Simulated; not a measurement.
# Ni4Sb2Te4, PBEsol with spin-orbit coupling: a self-consistent calculation at fixed positions

Program: an electronic-structure code (development build), plane waves with its own PAW datasets. The cell is strained, with displaced atoms. It was generated, and needn't be a real material.

## Input

Lengths are in Å, energies in eV and positions fractional. Keys for the starting density, mixing and convergence are left out.

```yaml
crystal:
  lattice:
    - [1.900461, 3.429915, -0.029329]
    - [-1.890337, 3.42407, -0.043381]
    - [0.05637, -0.168411, 15.725566]
  atoms:
    - { symbol: Ni, position: [0.008447, 0.989571, 0.164031] }
    - { symbol: Ni, position: [0.011665, 0.984598, 0.66635] }
    - { symbol: Ni, position: [0.010382, 0.002392, 0.335747] }
    - { symbol: Ni, position: [0.014965, 0.006019, 0.834341] }
    - { symbol: Sb, position: [0.35711, 0.32235, 0.255931] }
    - { symbol: Sb, position: [0.693686, 0.661872, 0.753404] }
    - { symbol: Te, position: [0.327791, 0.327355, 0.588838] }
    - { symbol: Te, position: [0.680591, 0.658296, 0.086423] }
    - { symbol: Te, position: [0.355799, 0.326476, 0.911859] }
    - { symbol: Te, position: [0.694982, 0.666109, 0.409114] }
kpoints:
  mp_grid: { grid: [5, 5, 2], shift: [0.0, 0.0, 0.5] }
magnetization:
  noncollinear: true
  spin_orbit: true
scf:
  occupations: { method: gaussian, width: 0.1094 }
hamiltonian:
  pseudopotentials: { kind: paw_fr }
  xc: pbesol
basis:
  ecutwfc: 420
```

## Result

- Free energy: -63661.4750 eV per cell, -6366.1475 eV per atom (its zero depends on the PAW datasets)
- Energy extrapolated to zero smearing: -63661.4503 eV per cell
- Valence electrons: 166
- k-points at the start of the run: 25
- Spin: spinor wavefunctions, with every site's spin moment under 0.01 μB

Electrons near each atom are the smooth valence density's integral over a sphere (radii in Å: Ni 1.38, Sb 1.40, Te 1.40). The spheres may overlap, only waves up to 11 Å⁻¹ are summed, and the values aren't ionic charges.

| Atom | Electrons |
|---|---|
| Ni 1 | 17.85 |
| Ni 2 | 17.92 |
| Ni 3 | 18.05 |
| Ni 4 | 17.99 |
| Sb 5 | 13.23 |
| Sb 6 | 13.25 |
| Te 7 | 14.13 |
| Te 8 | 14.12 |
| Te 9 | 14.14 |
| Te 10 | 14.17 |

Long-wave Fourier components of the smooth valence density, as its integral over the cell times exp(-iG·r), in electrons:

| h k l | d, Å | Re | Im |
|---|---|---|---|
| 0 0 1 | 15.723 | 0.12 | 0.19 |
| 0 0 2 | 7.861 | -34.6 | 1.94 |
| 0 0 3 | 5.241 | 1.85 | -1.16 |
| 0 0 4 | 3.931 | -38.9 | -3.08 |
| 1 1 0 | 3.426 | 25.1 | -0.11 |
| 1 1 -1 | 3.363 | 3.57 | -0.41 |
| 1 1 1 | 3.333 | 0.89 | -1.61 |
| 1 0 0 | 3.321 | 28.9 | -0.77 |
| 0 1 0 | 3.313 | 27.7 | 0.41 |
| 0 1 -1 | 3.252 | -2.06 | 0.04 |
| 1 0 -1 | 3.252 | -4.84 | 0.03 |
| 1 0 1 | 3.247 | 1.19 | 2.04 |
| 0 1 1 | 3.231 | 1.49 | -0.08 |
| 1 1 -2 | 3.166 | -28.0 | 1.10 |

This state isn't known to be the ground state.
